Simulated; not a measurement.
# P3Ni6, r2SCAN: a self-consistent calculation at fixed positions

Program: an electronic-structure code (development build), plane waves with its own PAW datasets. The cell is a crystal's, with a point defect. It was generated, and needn't be a real material.

## Input

Lengths are in Å, energies in eV and positions fractional. Keys for the starting density, mixing and convergence are left out.

```yaml
crystal:
  lattice:
    - [2.790141, 4.897556, 0.066969]
    - [-2.85269, 4.933669, 0.004154]
    - [0.036259, 0.023703, 3.3253]
  atoms:
    - { symbol: P, position: [0.322515, 0.324151, 0.024492] }
    - { symbol: Ni, position: [0.688022, 0.6455, 0.98975] }
    - { symbol: Ni, position: [0.263936, 0.739549, 0.985293] }
    - { symbol: Ni, position: [0.766013, 0.986266, 0.957042] }
    - { symbol: Ni, position: [0.997203, 0.26131, 0.011731] }
    - { symbol: Ni, position: [0.5838, 0.414608, 0.501339] }
    - { symbol: P, position: [0.437063, 0.997574, 0.469149] }
    - { symbol: Ni, position: [0.987488, 0.590654, 0.496321] }
    - { symbol: P, position: [0.007949, 0.972961, 0.50243] }
kpoints:
  mp_grid: { grid: [4, 4, 5], shift: [0.0, 0.5, 0.0] }
magnetization:
  spin_polarized: false
scf:
  occupations: { method: gaussian, width: 0.0779 }
  lower_state_search: "off"
hamiltonian:
  pseudopotentials: { kind: paw }
  xc: r2scan
basis:
  ecutwfc: 500
```

## Result

- Free energy: -37347.7880 eV per cell, -4149.7542 eV per atom (its zero depends on the PAW datasets)
- Energy extrapolated to zero smearing: -37347.7802 eV per cell
- Valence electrons: 123
- k-points at the start of the run: 40
- Spin: not polarised

Electrons near each atom are the smooth valence density's integral over a sphere (radii in Å: P 1.39, Ni 1.38). The spheres may overlap, only waves up to 11 Å⁻¹ are summed, and the values aren't ionic charges.

| Atom | Electrons |
|---|---|
| P 1 | 5.57 |
| Ni 2 | 18.81 |
| Ni 3 | 18.65 |
| Ni 4 | 18.80 |
| Ni 5 | 18.82 |
| Ni 6 | 18.01 |
| P 7 | 4.99 |
| Ni 8 | 18.27 |
| P 9 | 5.89 |

Long-wave Fourier components of the smooth valence density, as the integral over the cell of the density times exp(-iG·r), in electrons:

| h k l | d, Å | Re | Im |
|---|---|---|---|
| 0 1 0 | 4.921 | -18.2 | 12.2 |
| 1 1 0 | 4.915 | 7.49 | -4.78 |
| 1 0 0 | 4.866 | 11.1 | 20.0 |
| 0 0 1 | 3.324 | 25.8 | 4.10 |
| 1 2 0 | 2.849 | -4.81 | 11.6 |
| 1 -1 0 | 2.821 | -1.47 | 4.24 |
| 2 1 0 | 2.817 | -21.5 | -13.3 |
| 1 0 1 | 2.779 | 2.29 | 2.55 |
| 1 1 1 | 2.772 | -0.16 | -15.1 |
| 0 1 -1 | 2.770 | 24.8 | 6.51 |
| 0 1 1 | 2.739 | 18.5 | 12.5 |
| 1 1 -1 | 2.735 | 6.88 | -18.4 |
| 1 0 -1 | 2.712 | 9.03 | 4.64 |
| 0 2 0 | 2.460 | -3.07 | -8.79 |

This state isn't known to be the ground state. Spin polarisation was switched off, and a magnetic state may lie much lower.
